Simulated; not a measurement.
# O7Be4Te, r2SCAN: a self-consistent calculation at fixed positions

Program: an electronic-structure code (development build), plane waves with its own PAW datasets. The cell matches entry 2106455 of the Crystallography Open Database, at 1.042 times its volume per atom.

## Input

Lengths are in Å, energies in eV and positions fractional. Keys for the starting density, mixing and convergence are left out.

```yaml
crystal:
  lattice:
    - [0.0, 3.841093, 3.841093]
    - [3.841093, 0.0, 3.841093]
    - [3.841093, 3.841093, 0.0]
  atoms:
    - { symbol: O, position: [0.75, 0.75, 0.75] }
    - { symbol: O, position: [0.7468, 0.2532, 0.2532] }
    - { symbol: O, position: [0.7468, 0.2532, 0.7468] }
    - { symbol: O, position: [0.2532, 0.7468, 0.7468] }
    - { symbol: O, position: [0.2532, 0.7468, 0.2532] }
    - { symbol: O, position: [0.7468, 0.7468, 0.2532] }
    - { symbol: O, position: [0.2532, 0.2532, 0.7468] }
    - { symbol: Be, position: [0.627, 0.627, 0.627] }
    - { symbol: Be, position: [0.119, 0.627, 0.627] }
    - { symbol: Be, position: [0.627, 0.627, 0.119] }
    - { symbol: Be, position: [0.627, 0.119, 0.627] }
    - { symbol: Te, position: [0.0, 0.0, 0.0] }
kpoints:
  mp_grid: { grid: [4, 4, 4], shift: [0.0, 0.0, 0.0] }
magnetization:
  spin_polarized: false
scf:
  occupations: { method: tetrahedron }
  lower_state_search: "off"
hamiltonian:
  pseudopotentials: { kind: paw }
  xc: r2scan
basis:
  ecutwfc: 500
```

## Result

- Free energy: -11358.2431 eV per cell, -946.5203 eV per atom (its zero depends on the PAW datasets)
- Valence electrons: 66
- k-points at the start of the run: 8
- Spin: not polarised

Electrons near each atom are the smooth valence density's integral over a sphere (radii in Å: O 0.95, Be 1.31, Te 1.40). The spheres may overlap, only waves up to 11 Å⁻¹ are summed, and the values aren't ionic charges.

| Atom | Electrons |
|---|---|
| O 1 | 5.98 |
| O 2 | 5.88 |
| O 3 | 5.88 |
| O 4 | 5.88 |
| O 5 | 5.88 |
| O 6 | 5.88 |
| O 7 | 5.88 |
| Be 8 | 4.24 |
| Be 9 | 4.24 |
| Be 10 | 4.24 |
| Be 11 | 4.24 |
| Te 12 | 15.04 |

Long-wave Fourier components of the smooth valence density, as the integral over the cell of the density times exp(-iG·r), in electrons:

| h k l | d, Å | Re | Im |
|---|---|---|---|
| 0 0 1 | 4.435 | 9.73 | 6.73 |
| 0 1 0 | 4.435 | 9.73 | 6.73 |
| 1 0 0 | 4.435 | 9.73 | 6.73 |
| 1 1 1 | 4.435 | 9.73 | -6.73 |
| 0 1 1 | 3.841 | 15.7 | 0.00 |
| 1 0 1 | 3.841 | 15.7 | 0.00 |
| 1 1 0 | 3.841 | 15.7 | 0.00 |
| 0 1 -1 | 2.716 | 4.06 | 0.00 |
| 1 0 -1 | 2.716 | 4.06 | 0.00 |
| 1 1 2 | 2.716 | 4.06 | 0.00 |
| 1 2 1 | 2.716 | 4.06 | 0.00 |
| 1 -1 0 | 2.716 | 4.06 | 0.00 |
| 2 1 1 | 2.716 | 4.06 | 0.00 |
| 0 1 2 | 2.316 | 7.71 | -3.49 |

This state isn't known to be the ground state.
